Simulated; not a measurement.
# K4Ni2O4, PBE +U: a self-consistent calculation at fixed positions

Program: an electronic-structure code (development build), plane waves with its own PAW datasets. The cell matches entry 1530497 of the Crystallography Open Database, at 1.035 times its volume per atom.

## Input

Lengths are in Å, energies in eV and positions fractional. Keys for the starting density, mixing and convergence are left out.

```yaml
crystal:
  lattice:
    - [3.997812, 3.997812, 0.0]
    - [-3.997812, 3.997812, 0.0]
    - [1.998906, 1.998906, -6.492298]
  atoms:
    - { symbol: K, position: [0.1574, 0.5, 0.6852] }
    - { symbol: K, position: [0.6574, 0.0, 0.6852] }
    - { symbol: K, position: [0.3426, 0.0, 0.3148] }
    - { symbol: K, position: [0.8426, 0.5, 0.3148] }
    - { symbol: Ni, position: [0.0, 0.0, 0.0] }
    - { symbol: Ni, position: [0.5, 0.5, 0.0] }
    - { symbol: O, position: [0.3686, 0.5, 0.2628] }
    - { symbol: O, position: [0.8686, 0.0, 0.2628] }
    - { symbol: O, position: [0.1314, 0.0, 0.7372] }
    - { symbol: O, position: [0.6314, 0.5, 0.7372] }
kpoints:
  mp_grid: { grid: [4, 3, 3], shift: [0.0, 0.5, 0.5] }
magnetization:
  spin_polarized: true
scf:
  occupations: { method: methfessel_paxton, width: 0.0342 }
hamiltonian:
  pseudopotentials: { kind: paw }
  xc: pbe
  hubbard:
    projectors: all-electron-ortho-atomic
    sites: [{ species: Ni, l: d, u_eff: 6.62 }]
    double_counting: amf
basis:
  ecutwfc: 420
```

## Result

- Free energy: -20106.0573 eV per cell, -2010.6057 eV per atom (its zero depends on the PAW datasets)
- Energy extrapolated to zero smearing: -20106.0573 eV per cell
- Valence electrons: 96
- k-points at the start of the run: 19 (the crystal's symmetry wasn't imposed)
- Spin: collinear, with every site's spin moment under 0.01 μB

Electrons near each atom are the smooth valence density's integral over a sphere (radii in Å: K 1.40, Ni 1.38, O 0.95). The spheres may overlap, only waves up to 11 Å⁻¹ are summed, and the values aren't ionic charges.

| Atom | Electrons |
|---|---|
| K 1 | 7.87 |
| K 2 | 7.87 |
| K 3 | 7.87 |
| K 4 | 7.87 |
| Ni 5 | 18.38 |
| Ni 6 | 18.38 |
| O 7 | 5.66 |
| O 8 | 5.66 |
| O 9 | 5.66 |
| O 10 | 5.66 |

Long-wave Fourier components of the smooth valence density, as its integral over the cell times exp(-iG·r), in electrons:

| h k l | d, Å | Re | Im |
|---|---|---|---|
| 0 0 1 | 6.492 | 19.3 | 0.00 |
| 1 1 0 | 3.821 | 30.2 | 0.00 |
| 1 1 1 | 3.821 | 30.2 | 0.00 |
| 1 -1 0 | 3.821 | 30.2 | 0.00 |
| 1 -1 1 | 3.821 | 30.2 | 0.00 |
| 0 0 2 | 3.246 | -6.35 | 0.00 |
| 1 1 2 | 2.937 | 31.9 | 0.00 |
| 1 1 -1 | 2.937 | 31.9 | 0.00 |
| 1 -1 2 | 2.937 | 31.9 | 0.00 |
| 1 -1 -1 | 2.937 | 31.9 | 0.00 |
| 0 2 0 | 2.827 | 62.4 | 0.00 |
| 2 0 1 | 2.827 | 62.4 | 0.00 |
| 0 2 1 | 2.592 | 16.3 | 0.00 |
| 0 2 -1 | 2.592 | 16.3 | 0.00 |

This state isn't known to be the ground state.
